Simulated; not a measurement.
# Rh4As12, PBE: a self-consistent calculation at fixed positions

Program: an electronic-structure code (development build), plane waves with its own PAW datasets. The cell is a known structure type with other elements put in, then strained and with its atoms displaced. It was generated, and needn't be a real material.

## Input

Lengths are in Å, energies in eV and positions fractional. Keys for the starting density, mixing and convergence are left out.

```yaml
crystal:
  lattice:
    - [-4.068751, 4.120253, 4.041528]
    - [4.095914, -4.15876, 4.107199]
    - [4.038425, 4.128435, -4.080035]
  atoms:
    - { symbol: Rh, position: [0.501042, 0.499613, 0.50117] }
    - { symbol: Rh, position: [0.019064, 0.007886, 0.497018] }
    - { symbol: Rh, position: [0.482163, 0.00016, 0.998796] }
    - { symbol: Rh, position: [0.003972, 0.507423, 0.011498] }
    - { symbol: As, position: [0.490044, 0.140309, 0.343989] }
    - { symbol: As, position: [0.801057, 0.132294, 0.629174] }
    - { symbol: As, position: [0.509793, 0.854839, 0.634401] }
    - { symbol: As, position: [0.208023, 0.853531, 0.352094] }
    - { symbol: As, position: [0.360979, 0.522567, 0.168862] }
    - { symbol: As, position: [0.662064, 0.795475, 0.127761] }
    - { symbol: As, position: [0.611041, 0.492873, 0.842215] }
    - { symbol: As, position: [0.31783, 0.20161, 0.864592] }
    - { symbol: As, position: [0.136182, 0.347623, 0.502035] }
    - { symbol: As, position: [0.155233, 0.655901, 0.822619] }
    - { symbol: As, position: [0.874661, 0.648078, 0.494488] }
    - { symbol: As, position: [0.840379, 0.334802, 0.207008] }
kpoints:
  mp_grid: { grid: [3, 3, 3], shift: [0.5, 0.0, 0.5] }
magnetization:
  spin_polarized: false
scf:
  occupations: { method: fermi_dirac }
  lower_state_search: "off"
hamiltonian:
  pseudopotentials: { kind: paw }
  xc: pbe
basis:
  ecutwfc: 420
```

## Result

- Free energy: -83887.4874 eV per cell, -5242.9680 eV per atom (its zero depends on the PAW datasets)
- Energy extrapolated to zero smearing: -83887.4675 eV per cell
- Valence electrons: 248
- k-points at the start of the run: 14
- Spin: not polarised

Electrons near each atom are the smooth valence density's integral over a sphere (radii in Å: Rh 1.40, As 1.40). The spheres may overlap, only waves up to 11 Å⁻¹ are summed, and the values aren't ionic charges.

| Atom | Electrons |
|---|---|
| Rh 1 | 16.87 |
| Rh 2 | 17.13 |
| Rh 3 | 16.98 |
| Rh 4 | 16.83 |
| As 5 | 14.55 |
| As 6 | 14.45 |
| As 7 | 14.45 |
| As 8 | 14.69 |
| As 9 | 14.49 |
| As 10 | 14.46 |
| As 11 | 14.54 |
| As 12 | 14.51 |
| As 13 | 14.53 |
| As 14 | 14.58 |
| As 15 | 14.39 |
| As 16 | 14.54 |

Long-wave Fourier components of the smooth valence density, as the integral over the cell of the density times exp(-iG·r), in electrons:

| h k l | d, Å | Re | Im |
|---|---|---|---|
| 0 1 -1 | 5.824 | -18.5 | 3.11 |
| 1 -1 0 | 5.813 | -15.6 | 1.52 |
| 0 1 0 | 5.776 | -14.8 | 1.63 |
| 0 0 1 | 5.770 | -18.6 | -4.40 |
| 1 0 0 | 5.770 | -17.3 | -6.77 |
| 1 0 -1 | 5.738 | -21.0 | -2.25 |
| 1 -1 1 | 4.124 | -32.5 | 4.97 |
| 1 1 -1 | 4.074 | -32.3 | 3.16 |
| 1 -1 -1 | 4.067 | -27.0 | -8.25 |
| 1 -2 1 | 3.375 | -17.4 | -5.17 |
| 0 2 -1 | 3.354 | -14.8 | -4.12 |
| 0 1 -2 | 3.351 | -10.1 | 4.27 |
| 1 -2 0 | 3.350 | -16.6 | 1.01 |
| 2 -1 0 | 3.347 | -22.1 | -0.88 |

This state isn't known to be the ground state.
